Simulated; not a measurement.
# Ba4Ru4Sb6, PBE: a self-consistent calculation at fixed positions

Program: an electronic-structure code (development build), plane waves with its own PAW datasets. The cell is a known structure type with other elements put in, then strained and with its atoms displaced. It was generated, and needn't be a real material.

## Input

Lengths are in Å, energies in eV and positions fractional. Keys for the starting density, mixing and convergence are left out.

```yaml
crystal:
  lattice:
    - [-0.139206, 4.651244, -0.084313]
    - [8.66069, -2.586384, 0.233405]
    - [-1.264043, 2.54269, -10.563846]
  atoms:
    - { symbol: Ba, position: [0.269903, 0.876792, 0.341496] }
    - { symbol: Ba, position: [0.760121, 0.164129, 0.659407] }
    - { symbol: Ba, position: [0.476957, 0.754714, 0.927062] }
    - { symbol: Ba, position: [0.616539, 0.252803, 0.054503] }
    - { symbol: Ru, position: [0.062849, 0.757884, 0.6607] }
    - { symbol: Ru, position: [0.927329, 0.247717, 0.335195] }
    - { symbol: Ru, position: [0.420648, 0.451009, 0.616434] }
    - { symbol: Ru, position: [0.590107, 0.542136, 0.320974] }
    - { symbol: Sb, position: [0.060345, 0.026513, 0.87368] }
    - { symbol: Sb, position: [0.962601, 0.979119, 0.12266] }
    - { symbol: Sb, position: [0.129146, 0.500489, 0.196618] }
    - { symbol: Sb, position: [0.795362, 0.495723, 0.807741] }
    - { symbol: Sb, position: [0.367569, 0.235571, 0.458894] }
    - { symbol: Sb, position: [0.633571, 0.7683, 0.525013] }
kpoints:
  mp_grid: { grid: [4, 2, 2], shift: [0.0, 0.0, 0.5] }
magnetization:
  spin_polarized: false
scf:
  occupations: { method: fermi_dirac }
  lower_state_search: "off"
hamiltonian:
  pseudopotentials: { kind: paw }
  xc: pbe
basis:
  ecutwfc: 420
```

## Result

- Free energy: -86220.3972 eV per cell, -6158.5998 eV per atom (its zero depends on the PAW datasets)
- Energy extrapolated to zero smearing: -86220.1896 eV per cell
- Valence electrons: 194
- k-points at the start of the run: 8
- Spin: not polarised

Electrons near each atom are the smooth valence density's integral over a sphere (radii in Å: Ba 1.40, Ru 1.40, Sb 1.40). The spheres may overlap, only waves up to 11 Å⁻¹ are summed, and the values aren't ionic charges.

| Atom | Electrons |
|---|---|
| Ba 1 | 7.45 |
| Ba 2 | 7.46 |
| Ba 3 | 7.45 |
| Ba 4 | 7.43 |
| Ru 5 | 14.80 |
| Ru 6 | 14.89 |
| Ru 7 | 14.97 |
| Ru 8 | 14.89 |
| Sb 9 | 13.22 |
| Sb 10 | 13.19 |
| Sb 11 | 13.22 |
| Sb 12 | 13.14 |
| Sb 13 | 13.48 |
| Sb 14 | 13.20 |

Long-wave Fourier components of the smooth valence density, as its integral over the cell times exp(-iG·r), in electrons:

| h k l | d, Å | Re | Im |
|---|---|---|---|
| 0 0 1 | 10.488 | -25.1 | -4.10 |
| 0 1 0 | 8.505 | -14.6 | -2.85 |
| 0 1 -1 | 7.084 | 34.1 | -1.90 |
| 0 1 1 | 6.213 | 1.18 | 3.74 |
| 0 0 2 | 5.244 | -12.0 | 0.70 |
| 0 1 -2 | 4.756 | 11.5 | -4.37 |
| 1 -1 1 | 4.505 | 10.6 | 1.75 |
| 1 -1 0 | 4.379 | 27.0 | -4.57 |
| 1 0 0 | 4.324 | 8.48 | 5.66 |
| 1 0 1 | 4.320 | 20.2 | 2.38 |
| 0 2 0 | 4.252 | 4.48 | 3.29 |
| 0 1 2 | 4.220 | 34.8 | 1.63 |
| 0 2 -1 | 4.137 | 36.1 | 0.63 |
| 1 -1 2 | 3.936 | 26.2 | 6.35 |

This state isn't known to be the ground state.
